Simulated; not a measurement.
# OH2, r2SCAN: a self-consistent calculation at fixed positions

Program: an electronic-structure code (development build), plane waves with its own PAW datasets. The system is an isolated atom, molecule or cluster in a periodic box.

## Input

Lengths are in Å, energies in eV and positions fractional. Keys for the starting density, mixing and convergence are left out.

```yaml
crystal:
  lattice:
    - [11.458735, 0.0, 0.0]
    - [0.0, 10.929398, 0.0]
    - [0.0, 0.0, 11.122673]
  atoms:
    - { symbol: O, position: [0.494009061, 0.531819707, 0.491014169] }
    - { symbol: H, position: [0.446552679, 0.468180293, 0.46004487] }
    - { symbol: H, position: [0.553447321, 0.493318143, 0.53995513] }
kpoints:
  mp_grid: { grid: [1, 1, 1], shift: [0.0, 0.0, 0.0] }
magnetization:
  spin_polarized: false
scf:
  occupations: { method: fixed }
  lower_state_search: "off"
hamiltonian:
  pseudopotentials: { kind: paw }
  xc: r2scan
basis:
  ecutwfc: 500
```

## Result

- Free energy: -600.3614 eV per cell, -200.1205 eV per atom (its zero depends on the PAW datasets)
- Valence electrons: 8
- k-points at the start of the run: 1
- Spin: not polarised

Electrons near each atom are the smooth valence density's integral over a sphere (radii in Å: O 0.95, H 0.66). The spheres may overlap, only waves up to 11 Å⁻¹ are summed, and the values aren't ionic charges.

| Atom | Electrons |
|---|---|
| O 1 | 6.00 |
| H 2 | 1.11 |
| H 3 | 1.05 |

Long-wave Fourier components of the smooth valence density, as its integral over the cell times exp(-iG·r), in electrons:

| h k l | d, Å | Re | Im |
|---|---|---|---|
| 1 0 0 | 11.459 | -7.72 | -0.24 |
| 0 0 1 | 11.123 | -7.72 | -0.36 |
| 0 1 0 | 10.929 | -7.62 | 1.13 |
| 1 0 1 | 7.981 | 7.37 | 0.59 |
| 1 0 -1 | 7.981 | 7.52 | -0.12 |
| 1 1 0 | 7.909 | 7.38 | -0.87 |
| 1 -1 0 | 7.909 | 7.33 | 1.33 |
| 0 1 1 | 7.796 | 7.41 | -0.75 |
| 0 1 -1 | 7.796 | 7.30 | -1.44 |
| 1 1 1 | 6.446 | -7.09 | 0.53 |
| 1 1 -1 | 6.446 | -7.15 | 1.17 |
| 1 -1 1 | 6.446 | -6.95 | -1.64 |
| 1 -1 -1 | 6.446 | -7.20 | -0.94 |
| 2 0 0 | 5.729 | 6.94 | 0.45 |

This state isn't known to be the ground state.
